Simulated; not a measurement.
# Sc3SnB, PBE: a self-consistent calculation at fixed positions

Program: an electronic-structure code (development build), plane waves with its own PAW datasets. The cell is strained, with displaced atoms. It was generated, and needn't be a real material.

## Input

Lengths are in Å, energies in eV and positions fractional. Keys for the starting density, mixing and convergence are left out.

```yaml
crystal:
  lattice:
    - [4.611463, -0.037303, 0.005671]
    - [-0.037303, 4.612291, 3.1e-05]
    - [0.005671, 3.1e-05, 4.624172]
  atoms:
    - { symbol: Sc, position: [0.959067, 0.54068, 0.528702] }
    - { symbol: Sc, position: [0.500272, 0.00362, 0.513808] }
    - { symbol: Sc, position: [0.478894, 0.461268, 0.999562] }
    - { symbol: Sn, position: [0.983464, 0.009047, 0.001768] }
    - { symbol: B, position: [0.479451, 0.503844, 0.527677] }
kpoints:
  mp_grid: { grid: [4, 4, 4], shift: [0.0, 0.0, 0.5] }
magnetization:
  spin_polarized: false
scf:
  occupations: { method: fermi_dirac }
  lower_state_search: "off"
hamiltonian:
  pseudopotentials: { kind: paw }
  xc: pbe
basis:
  ecutwfc: 420
```

## Result

- Free energy: -12590.2574 eV per cell, -2518.0515 eV per atom (its zero depends on the PAW datasets)
- Energy extrapolated to zero smearing: -12590.2332 eV per cell
- Valence electrons: 50
- k-points at the start of the run: 32
- Spin: not polarised

Electrons near each atom are the smooth valence density's integral over a sphere (radii in Å: Sc 1.40, Sn 1.40, B 1.15). The spheres may overlap, only waves up to 11 Å⁻¹ are summed, and the values aren't ionic charges.

| Atom | Electrons |
|---|---|
| Sc 1 | 9.66 |
| Sc 2 | 9.65 |
| Sc 3 | 9.67 |
| Sn 4 | 12.34 |
| B 5 | 2.99 |

Long-wave Fourier components of the smooth valence density, as its integral over the cell times exp(-iG·r), in electrons:

| h k l | d, Å | Re | Im |
|---|---|---|---|
| 0 0 1 | 4.624 | 0.31 | 2.59 |
| 0 1 0 | 4.612 | 0.59 | -0.66 |
| 1 0 0 | 4.611 | -0.15 | 1.89 |
| 1 -1 0 | 3.288 | 4.56 | -2.56 |
| 1 0 1 | 3.269 | 3.84 | -1.34 |
| 0 1 1 | 3.265 | 3.38 | -4.73 |
| 0 1 -1 | 3.265 | 3.98 | -2.66 |
| 1 0 -1 | 3.261 | 4.35 | -1.63 |
| 1 1 0 | 3.235 | 3.29 | 3.18 |
| 1 -1 1 | 2.682 | 22.8 | 2.01 |
| 1 -1 -1 | 2.677 | 21.8 | 4.47 |
| 1 1 1 | 2.653 | 22.5 | 0.83 |
| 1 1 -1 | 2.648 | 22.5 | 3.52 |
| 0 0 2 | 2.312 | 21.2 | -3.05 |

This state isn't known to be the ground state.
